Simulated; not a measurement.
# Rh4Sn4Dy4, LDA: a self-consistent calculation at fixed positions

Program: an electronic-structure code (development build), plane waves with its own PAW datasets. The cell is a known structure type with other elements put in, at an estimated volume. It was generated, and needn't be a real material.

## Input

Lengths are in Å, energies in eV and positions fractional. Keys for the starting density, mixing and convergence are left out.

```yaml
crystal:
  lattice:
    - [7.29491626, 0.0, 0.0]
    - [0.0, 4.63424981, 0.0]
    - [0.0, 0.0, 7.61908999]
  atoms:
    - { symbol: Rh, position: [0.161, 0.25, 0.561] }
    - { symbol: Rh, position: [0.339, 0.75, 0.061] }
    - { symbol: Rh, position: [0.661, 0.25, 0.939] }
    - { symbol: Rh, position: [0.839, 0.75, 0.439] }
    - { symbol: Sn, position: [0.83, 0.25, 0.574] }
    - { symbol: Sn, position: [0.67, 0.75, 0.074] }
    - { symbol: Sn, position: [0.33, 0.25, 0.926] }
    - { symbol: Sn, position: [0.17, 0.75, 0.426] }
    - { symbol: Dy, position: [0.026, 0.25, 0.206] }
    - { symbol: Dy, position: [0.474, 0.75, 0.706] }
    - { symbol: Dy, position: [0.526, 0.25, 0.294] }
    - { symbol: Dy, position: [0.974, 0.75, 0.794] }
kpoints:
  mp_grid: { grid: [3, 4, 3], shift: [0.5, 0.5, 0.0] }
magnetization:
  spin_polarized: false
scf:
  occupations: { method: fermi_dirac }
  lower_state_search: "off"
hamiltonian:
  pseudopotentials: { kind: paw }
  xc: lda
basis:
  ecutwfc: 420
```

## Result

- Free energy: -90189.2310 eV per cell, -7515.7692 eV per atom (its zero depends on the PAW datasets)
- Energy extrapolated to zero smearing: -90187.6502 eV per cell
- Valence electrons: 204
- k-points at the start of the run: 8
- Spin: not polarised

Electrons near each atom are the smooth valence density's integral over a sphere (radii in Å: Rh 1.40, Sn 1.40, Dy 1.40). The spheres may overlap, only waves up to 11 Å⁻¹ are summed, and the values aren't ionic charges.

| Atom | Electrons |
|---|---|
| Rh 1 | 16.49 |
| Rh 2 | 16.49 |
| Rh 3 | 16.49 |
| Rh 4 | 16.49 |
| Sn 5 | 12.70 |
| Sn 6 | 12.70 |
| Sn 7 | 12.70 |
| Sn 8 | 12.70 |
| Dy 9 | 17.95 |
| Dy 10 | 17.95 |
| Dy 11 | 17.95 |
| Dy 12 | 17.95 |

Long-wave Fourier components of the smooth valence density, as the integral over the cell of the density times exp(-iG·r), in electrons:

| h k l | d, Å | Re | Im |
|---|---|---|---|
| 1 0 1 | 5.269 | -30.4 | 0.00 |
| 1 0 -1 | 5.269 | -30.4 | 0.00 |
| 0 1 1 | 3.959 | -20.2 | 0.00 |
| 0 1 -1 | 3.959 | 20.2 | 0.00 |
| 0 0 2 | 3.809 | 9.96 | 0.00 |
| 2 0 0 | 3.647 | 12.2 | 0.00 |
| 1 1 1 | 3.480 | 6.55 | 0.00 |
| 1 1 -1 | 3.480 | 6.55 | 0.00 |
| 1 -1 1 | 3.480 | -6.55 | 0.00 |
| 1 -1 -1 | 3.480 | -6.55 | 0.00 |
| 1 0 2 | 3.377 | -7.07 | 0.00 |
| 1 0 -2 | 3.377 | 7.07 | 0.00 |
| 2 0 1 | 3.290 | -14.6 | 0.00 |
| 2 0 -1 | 3.290 | 14.6 | 0.00 |

This state isn't known to be the ground state. Spin polarisation was switched off, and a magnetic state may lie much lower.
